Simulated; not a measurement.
# Ba3Cd2Sb4, PBE: a self-consistent calculation at fixed positions

Program: an electronic-structure code (development build), plane waves with its own PAW datasets. The cell is strained, with displaced atoms. It was generated, and needn't be a real material.

## Input

Lengths are in Å, energies in eV and positions fractional. Keys for the starting density, mixing and convergence are left out.

```yaml
crystal:
  lattice:
    - [0.070953, 4.836392, -0.008299]
    - [8.746474, -2.288205, 0.082687]
    - [2.798129, 0.054473, -6.993427]
  atoms:
    - { symbol: Ba, position: [0.132891, 0.275892, 0.415493] }
    - { symbol: Ba, position: [0.849852, 0.717913, 0.590357] }
    - { symbol: Ba, position: [0.990891, 0.996614, 0.993408] }
    - { symbol: Cd, position: [0.322254, 0.671788, 0.962206] }
    - { symbol: Cd, position: [0.664002, 0.335718, 0.029935] }
    - { symbol: Sb, position: [0.225053, 0.422172, 0.806005] }
    - { symbol: Sb, position: [0.779838, 0.587937, 0.177982] }
    - { symbol: Sb, position: [0.521349, 0.995696, 0.681559] }
    - { symbol: Sb, position: [0.526233, 0.999984, 0.323223] }
kpoints:
  mp_grid: { grid: [4, 3, 3], shift: [0.0, 0.0, 0.0] }
magnetization:
  spin_polarized: false
scf:
  occupations: { method: cold, width: 0.0933 }
hamiltonian:
  pseudopotentials: { kind: paw }
  xc: pbe
basis:
  ecutwfc: 420
```

## Result

- Free energy: -60302.0787 eV per cell, -6700.2310 eV per atom (its zero depends on the PAW datasets)
- Energy extrapolated to zero smearing: -60302.0798 eV per cell
- Valence electrons: 130
- k-points at the start of the run: 19
- Spin: not polarised

Electrons near each atom are the smooth valence density's integral over a sphere (radii in Å: Ba 1.40, Cd 1.40, Sb 1.40). The spheres may overlap, only waves up to 11 Å⁻¹ are summed, and the values aren't ionic charges.

| Atom | Electrons |
|---|---|
| Ba 1 | 7.37 |
| Ba 2 | 7.38 |
| Ba 3 | 7.41 |
| Cd 4 | 18.81 |
| Cd 5 | 18.78 |
| Sb 6 | 13.22 |
| Sb 7 | 13.22 |
| Sb 8 | 13.27 |
| Sb 9 | 13.24 |

Long-wave Fourier components of the smooth valence density, as its integral over the cell times exp(-iG·r), in electrons:

| h k l | d, Å | Re | Im |
|---|---|---|---|
| 0 1 0 | 8.181 | -9.53 | 1.71 |
| 0 0 1 | 7.018 | 29.3 | 2.17 |
| 0 1 1 | 6.652 | -30.6 | 0.51 |
| 1 0 0 | 4.670 | -21.4 | 3.57 |
| 1 -1 0 | 4.604 | -18.8 | 3.27 |
| 0 1 -1 | 4.570 | -24.4 | 1.91 |
| 0 2 1 | 4.272 | -17.8 | 0.99 |
| 1 0 1 | 4.096 | 17.7 | -1.32 |
| 0 2 0 | 4.090 | 12.2 | 0.49 |
| 1 -1 -1 | 4.036 | 15.9 | -3.16 |
| 0 1 2 | 3.756 | -5.36 | 1.35 |
| 1 0 -1 | 3.709 | -25.2 | -0.40 |
| 1 -1 1 | 3.687 | -24.2 | -4.22 |
| 1 1 0 | 3.666 | -6.86 | 3.80 |

This state isn't known to be the ground state.
